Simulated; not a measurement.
# NiF3, PBE +U: a self-consistent calculation at fixed positions

Program: an electronic-structure code (development build), plane waves with its own PAW datasets. The cell is a known structure type with other elements put in, at an estimated volume. It was generated, and needn't be a real material.

## Input

Lengths are in Å, energies in eV and positions fractional. Keys for the starting density, mixing and convergence are left out.

```yaml
crystal:
  lattice:
    - [3.78089446, 0.0, 0.0]
    - [0.0, 3.78089446, 0.0]
    - [0.0, 0.0, 3.78089446]
  atoms:
    - { symbol: Ni, position: [0.0, 0.0, 0.0], spin: -0.31 }
    - { symbol: F, position: [0.5, 0.0, 0.0], spin: 0.6 }
    - { symbol: F, position: [0.0, 0.5, 0.0], spin: 0.6 }
    - { symbol: F, position: [0.0, 0.0, 0.5], spin: 0.6 }
kpoints:
  mp_grid: { grid: [5, 5, 5], shift: [0.5, 0.5, 0.5] }
magnetization:
  spin_polarized: true
scf:
  occupations: { method: fermi_dirac, width: 0.0354 }
hamiltonian:
  pseudopotentials: { kind: paw }
  xc: pbe
  hubbard:
    projectors: all-electron-ortho-atomic
    sites: [{ species: Ni, l: d, u_eff: 6.78 }]
basis:
  ecutwfc: 420
```

## Result

- Free energy: -8260.2826 eV per cell, -2065.0706 eV per atom (its zero depends on the PAW datasets)
- Valence electrons: 39
- Spin: collinear
- Total spin moment of the cell: about -1.0 μB

Electrons near each atom are the smooth valence density's integral over a sphere (radii in Å: Ni 1.38, F 0.96). The spheres may overlap, only waves up to 11 Å⁻¹ are summed, and the values aren't ionic charges. The spin moments are the program's own, from other spheres that don't overlap.

| Atom | Electrons | Spin moment, μB |
|---|---|---|
| Ni 1 | 18.27 | -1.39 |
| F 2 | 6.67 | 0.15 |
| F 3 | 6.67 | 0.15 |
| F 4 | 6.67 | 0.15 |

Eigenvalues of the Hubbard occupation matrices (spin up; spin down):

- Ni 1 3d: 0.14 0.14 1.00 1.00 1.00; 0.87 0.87 1.00 1.00 1.00

Long-wave Fourier components of the smooth valence density, as the integral over the cell of the density times exp(-iG·r), in electrons:

| h k l | d, Å | Re | Im |
|---|---|---|---|
| 0 0 1 | 3.781 | 20.4 | 0.00 |
| 0 1 0 | 3.781 | 20.4 | 0.00 |
| 1 0 0 | 3.781 | 20.4 | 0.00 |
| 0 1 1 | 2.674 | 7.44 | 0.00 |
| 0 1 -1 | 2.674 | 7.44 | 0.00 |
| 1 0 1 | 2.674 | 7.44 | 0.00 |
| 1 0 -1 | 2.674 | 7.44 | 0.00 |
| 1 1 0 | 2.674 | 7.44 | 0.00 |
| 1 -1 0 | 2.674 | 7.44 | 0.00 |
| 1 1 1 | 2.183 | -1.83 | 0.00 |
| 1 1 -1 | 2.183 | -1.83 | 0.00 |
| 1 -1 1 | 2.183 | -1.83 | 0.00 |
| 1 -1 -1 | 2.183 | -1.83 | 0.00 |
| 0 0 2 | 1.890 | 21.1 | 0.00 |

This state isn't known to be the ground state.
